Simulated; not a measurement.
# Au3Pr3In3, PBE +U: a self-consistent calculation at fixed positions

Program: an electronic-structure code (development build), plane waves with its own PAW datasets. The cell matches entry 1510195 of the Crystallography Open Database, at 1.005 times its volume per atom.

## Input

Lengths are in Å, energies in eV and positions fractional. Keys for the starting density, mixing and convergence are left out.

```yaml
crystal:
  lattice:
    - [7.71214342, 0.0, 0.0]
    - [-3.85607171, 6.67891651, 0.0]
    - [0.0, 0.0, 4.2016158]
  atoms:
    - { symbol: Au, position: [0.3333, 0.6667, 0.0] }
    - { symbol: Au, position: [0.6667, 0.3333, 0.0] }
    - { symbol: Au, position: [0.0, 0.0, 0.5] }
    - { symbol: Pr, position: [0.585, 0.0, 0.5], spin: 2.0 }
    - { symbol: Pr, position: [0.415, 0.415, 0.5], spin: 2.0 }
    - { symbol: Pr, position: [0.0, 0.585, 0.5], spin: 2.0 }
    - { symbol: In, position: [0.245, 0.0, 0.0] }
    - { symbol: In, position: [0.755, 0.755, 0.0] }
    - { symbol: In, position: [0.0, 0.245, 0.0] }
kpoints:
  mp_grid: { grid: [3, 3, 4], shift: [0.0, 0.0, 0.0] }
magnetization:
  spin_polarized: true
scf:
  occupations: { method: fermi_dirac }
hamiltonian:
  pseudopotentials: { kind: paw }
  xc: pbe
  hubbard:
    projectors: all-electron-ortho-atomic
    sites: [{ species: Pr, l: f, u_eff: 6.94 }]
basis:
  ecutwfc: 420
```

## Result

- Free energy: -77049.5095 eV per cell, -8561.0566 eV per atom (its zero depends on the PAW datasets)
- Energy extrapolated to zero smearing: -77049.4191 eV per cell
- Valence electrons: 135
- k-points at the start of the run: 19 (the crystal's symmetry wasn't imposed)
- Spin: collinear
- Total spin moment of the cell: about 6.8 μB

Electrons near each atom are the smooth valence density's integral over a sphere (radii in Å: Au 1.40, Pr 1.40, In 1.40). The spheres may overlap, only waves up to 11 Å⁻¹ are summed, and the values aren't ionic charges. The spin moments are the program's own, from other spheres that don't overlap.

| Atom | Electrons | Spin moment, μB |
|---|---|---|
| Au 1 | 17.93 | 0.02 |
| Au 2 | 17.93 | 0.02 |
| Au 3 | 17.98 | 0.00 |
| Pr 4 | 10.36 | 2.06 |
| Pr 5 | 10.36 | 2.06 |
| Pr 6 | 10.36 | 2.06 |
| In 7 | 11.55 | 0.00 |
| In 8 | 11.55 | 0.00 |
| In 9 | 11.55 | 0.00 |

Long-wave Fourier components of the smooth valence density, as its integral over the cell times exp(-iG·r), in electrons:

| h k l | d, Å | Re | Im |
|---|---|---|---|
| 0 1 0 | 6.679 | 4.47 | 0.00 |
| 1 0 0 | 6.679 | 4.47 | 0.00 |
| 1 -1 0 | 6.679 | 4.46 | 0.00 |
| 0 0 1 | 4.202 | 19.3 | 0.00 |
| 1 1 0 | 3.856 | 24.3 | -3.53 |
| 1 -2 0 | 3.856 | 24.3 | -3.53 |
| 2 -1 0 | 3.856 | 24.3 | 3.53 |
| 0 1 1 | 3.556 | -12.6 | 0.00 |
| 0 1 -1 | 3.556 | -12.6 | 0.00 |
| 1 0 1 | 3.556 | -12.6 | 0.00 |
| 1 0 -1 | 3.556 | -12.6 | 0.00 |
| 1 -1 1 | 3.556 | -12.6 | 0.00 |
| 1 -1 -1 | 3.556 | -12.6 | 0.00 |
| 0 2 0 | 3.340 | 4.20 | 0.00 |

This state isn't known to be the ground state. An open f shell has many self-consistent states, and a run often ends in a higher one.
